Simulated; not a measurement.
# Cl6Cr4N2, r2SCAN: a self-consistent calculation at fixed positions

Program: an electronic-structure code (development build), plane waves with its own PAW datasets. The cell is a known structure type with other elements put in, at an estimated volume. It was generated, and needn't be a real material.

## Input

Lengths are in Å, energies in eV and positions fractional. Keys for the starting density, mixing and convergence are left out.

```yaml
crystal:
  lattice:
    - [0.0, 3.522215, 0.0]
    - [6.963996, -1.761108, 0.0]
    - [-2.55168, 1.761108, -8.167225]
  atoms:
    - { symbol: Cl, position: [0.7705, 0.657, 0.116] }
    - { symbol: Cl, position: [0.2295, 0.343, 0.884] }
    - { symbol: Cl, position: [0.9491, 0.6334, 0.7352] }
    - { symbol: Cl, position: [0.0509, 0.3666, 0.2648] }
    - { symbol: Cl, position: [0.6613, 0.8094, 0.4868] }
    - { symbol: Cl, position: [0.3387, 0.1906, 0.5132] }
    - { symbol: Cr, position: [0.13593, 0.97989, 0.70803] }
    - { symbol: Cr, position: [0.86407, 0.02011, 0.29197] }
    - { symbol: "N", position: [0.579, 0.9941, 0.8361] }
    - { symbol: "N", position: [0.421, 0.0059, 0.1639] }
    - { symbol: Cr, position: [0.41182, 0.77386, 0.95022] }
    - { symbol: Cr, position: [0.58818, 0.22614, 0.04978] }
kpoints:
  mp_grid: { grid: [5, 3, 3], shift: [0.5, 0.5, 0.0] }
magnetization:
  spin_polarized: false
scf:
  occupations: { method: fermi_dirac }
  lower_state_search: "off"
hamiltonian:
  pseudopotentials: { kind: paw }
  xc: r2scan
basis:
  ecutwfc: 500
```

## Result

- Free energy: -20805.1772 eV per cell, -1733.7648 eV per atom (its zero depends on the PAW datasets)
- Energy extrapolated to zero smearing: -20804.9430 eV per cell
- Valence electrons: 108
- k-points at the start of the run: 23
- Spin: not polarised

Electrons near each atom are the smooth valence density's integral over a sphere (radii in Å: Cl 1.28, Cr 1.40, N 1.02). The spheres may overlap, only waves up to 11 Å⁻¹ are summed, and the values aren't ionic charges.

| Atom | Electrons |
|---|---|
| Cl 1 | 6.28 |
| Cl 2 | 6.28 |
| Cl 3 | 6.24 |
| Cl 4 | 6.24 |
| Cl 5 | 6.24 |
| Cl 6 | 6.24 |
| Cr 7 | 13.25 |
| Cr 8 | 13.25 |
| N 9 | 4.82 |
| N 10 | 4.82 |
| Cr 11 | 13.27 |
| Cr 12 | 13.27 |

Long-wave Fourier components of the smooth valence density, as its integral over the cell times exp(-iG·r), in electrons:

| h k l | d, Å | Re | Im |
|---|---|---|---|
| 0 0 1 | 8.167 | 18.5 | 0.00 |
| 0 1 0 | 6.647 | 27.7 | 0.00 |
| 0 1 -1 | 6.127 | 5.59 | 0.00 |
| 0 1 1 | 4.536 | -16.5 | 0.00 |
| 0 0 2 | 4.084 | -3.87 | 0.00 |
| 0 1 -2 | 4.061 | -6.99 | 0.00 |
| 0 2 -1 | 3.460 | -12.2 | 0.00 |
| 1 0 0 | 3.385 | -6.04 | 0.00 |
| 1 -1 1 | 3.385 | -6.04 | 0.00 |
| 0 2 0 | 3.324 | -2.11 | 0.00 |
| 1 0 1 | 3.283 | -0.68 | 0.00 |
| 1 -1 0 | 3.283 | -0.68 | 0.00 |
| 0 1 2 | 3.092 | -14.4 | 0.00 |
| 0 2 -2 | 3.063 | -28.3 | 0.00 |

This state isn't known to be the ground state.
